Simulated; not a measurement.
# LaGe, r2SCAN with spin-orbit coupling: a self-consistent calculation at fixed positions

Program: an electronic-structure code (development build), plane waves with its own PAW datasets. The cell is a known structure type with other elements put in, at an estimated volume. It was generated, and needn't be a real material.

## Input

Lengths are in Å, energies in eV and positions fractional. Keys for the starting density, mixing and convergence are left out.

```yaml
crystal:
  lattice:
    - [0.0, 2.973452, 2.973452]
    - [2.973452, 0.0, 2.973452]
    - [2.973452, 2.973452, 0.0]
  atoms:
    - { symbol: La, position: [0.5, 0.5, 0.5] }
    - { symbol: Ge, position: [0.0, 0.0, 0.0] }
kpoints:
  mp_grid: { grid: [5, 5, 5], shift: [0.0, 0.0, 0.0] }
magnetization:
  noncollinear: true
  spin_orbit: true
scf:
  occupations: { method: fermi_dirac }
hamiltonian:
  pseudopotentials: { kind: paw_fr }
  xc: r2scan
basis:
  ecutwfc: 500
```

## Result

- Free energy: -10552.0594 eV per cell, -5276.0297 eV per atom (its zero depends on the PAW datasets)
- Energy extrapolated to zero smearing: -10552.0189 eV per cell
- Valence electrons: 25
- k-points at the start of the run: 10
- Spin: spinor wavefunctions, with every site's spin moment under 0.01 μB

Electrons near each atom are the smooth valence density's integral over a sphere (radii in Å: La 1.40, Ge 1.40). The spheres may overlap, only waves up to 11 Å⁻¹ are summed, and the values aren't ionic charges.

| Atom | Electrons |
|---|---|
| La 1 | 8.27 |
| Ge 2 | 13.20 |

Long-wave Fourier components of the smooth valence density, as the integral over the cell of the density times exp(-iG·r), in electrons:

| h k l | d, Å | Re | Im |
|---|---|---|---|
| 0 0 1 | 3.433 | 5.57 | 0.00 |
| 0 1 0 | 3.433 | 5.57 | 0.00 |
| 1 0 0 | 3.433 | 5.57 | 0.00 |
| 1 1 1 | 3.433 | 5.57 | 0.00 |
| 0 1 1 | 2.974 | 13.6 | 0.00 |
| 1 0 1 | 2.974 | 13.6 | 0.00 |
| 1 1 0 | 2.974 | 13.6 | 0.00 |
| 0 1 -1 | 2.103 | 9.24 | 0.00 |
| 1 0 -1 | 2.103 | 9.24 | 0.00 |
| 1 1 2 | 2.103 | 9.24 | 0.00 |
| 1 2 1 | 2.103 | 9.24 | 0.00 |
| 1 -1 0 | 2.103 | 9.24 | 0.00 |
| 2 1 1 | 2.103 | 9.24 | 0.00 |
| 0 1 2 | 1.793 | 5.75 | 0.00 |

This state isn't known to be the ground state.
